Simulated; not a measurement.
# Se2CrI, r2SCAN with spin-orbit coupling: a self-consistent calculation at fixed positions

Program: an electronic-structure code (development build), plane waves with its own PAW datasets. The cell is a known structure type with other elements put in, then strained and with its atoms displaced. It was generated, and needn't be a real material.

## Input

Lengths are in Å, energies in eV and positions fractional. Keys for the starting density, mixing and convergence are left out.

```yaml
crystal:
  lattice:
    - [-0.008485, 3.893172, 0.0069]
    - [3.365847, -1.953935, 0.002515]
    - [-1.13656, 1.935614, -7.534216]
  atoms:
    - { symbol: Se, position: [0.760266, 0.728853, 0.16747] }
    - { symbol: Se, position: [0.214613, 0.172071, 0.820808] }
    - { symbol: Cr, position: [0.454052, 0.980677, 0.015972] }
    - { symbol: I, position: [0.08091, 0.502824, 0.474919] }
kpoints:
  mp_grid: { grid: [5, 5, 3], shift: [0.0, 0.5, 0.0] }
magnetization:
  noncollinear: true
  spin_orbit: true
scf:
  occupations: { method: fermi_dirac }
hamiltonian:
  pseudopotentials: { kind: paw_fr }
  xc: r2scan
basis:
  ecutwfc: 500
```

## Result

- Free energy: -21846.3538 eV per cell, -5461.5884 eV per atom (its zero depends on the PAW datasets)
- Energy extrapolated to zero smearing: -21846.2381 eV per cell
- Valence electrons: 63
- k-points at the start of the run: 38
- Spin: spinor wavefunctions, with every site's spin moment under 0.01 μB

Electrons near each atom are the smooth valence density's integral over a sphere (radii in Å: Se 1.40, Cr 1.40, I 1.40). The spheres may overlap, only waves up to 11 Å⁻¹ are summed, and the values aren't ionic charges.

| Atom | Electrons |
|---|---|
| Se 1 | 15.04 |
| Se 2 | 14.89 |
| Cr 3 | 13.18 |
| I 4 | 15.00 |

Long-wave Fourier components of the smooth valence density, as its integral over the cell times exp(-iG·r), in electrons:

| h k l | d, Å | Re | Im |
|---|---|---|---|
| 0 0 1 | 7.536 | 11.3 | -3.18 |
| 0 0 2 | 3.768 | 7.80 | 0.58 |
| 1 -1 1 | 3.338 | 11.7 | -6.52 |
| 1 0 0 | 3.328 | 3.38 | -7.91 |
| 0 1 0 | 3.323 | 2.78 | 2.63 |
| 1 -1 0 | 3.236 | 3.04 | -1.85 |
| 0 1 -1 | 3.225 | 2.81 | -4.58 |
| 1 0 1 | 3.219 | 1.64 | 4.29 |
| 1 -1 2 | 2.896 | -29.9 | 3.72 |
| 1 0 -1 | 2.896 | -33.2 | 1.90 |
| 0 1 1 | 2.885 | 37.7 | 8.44 |
| 1 -1 -1 | 2.707 | 7.44 | -10.2 |
| 0 1 -2 | 2.702 | -18.3 | 1.38 |
| 1 0 2 | 2.692 | 15.0 | -0.30 |

A later search on this cell and these settings reached a state 458 meV per atom lower, so the state above isn't the ground state.
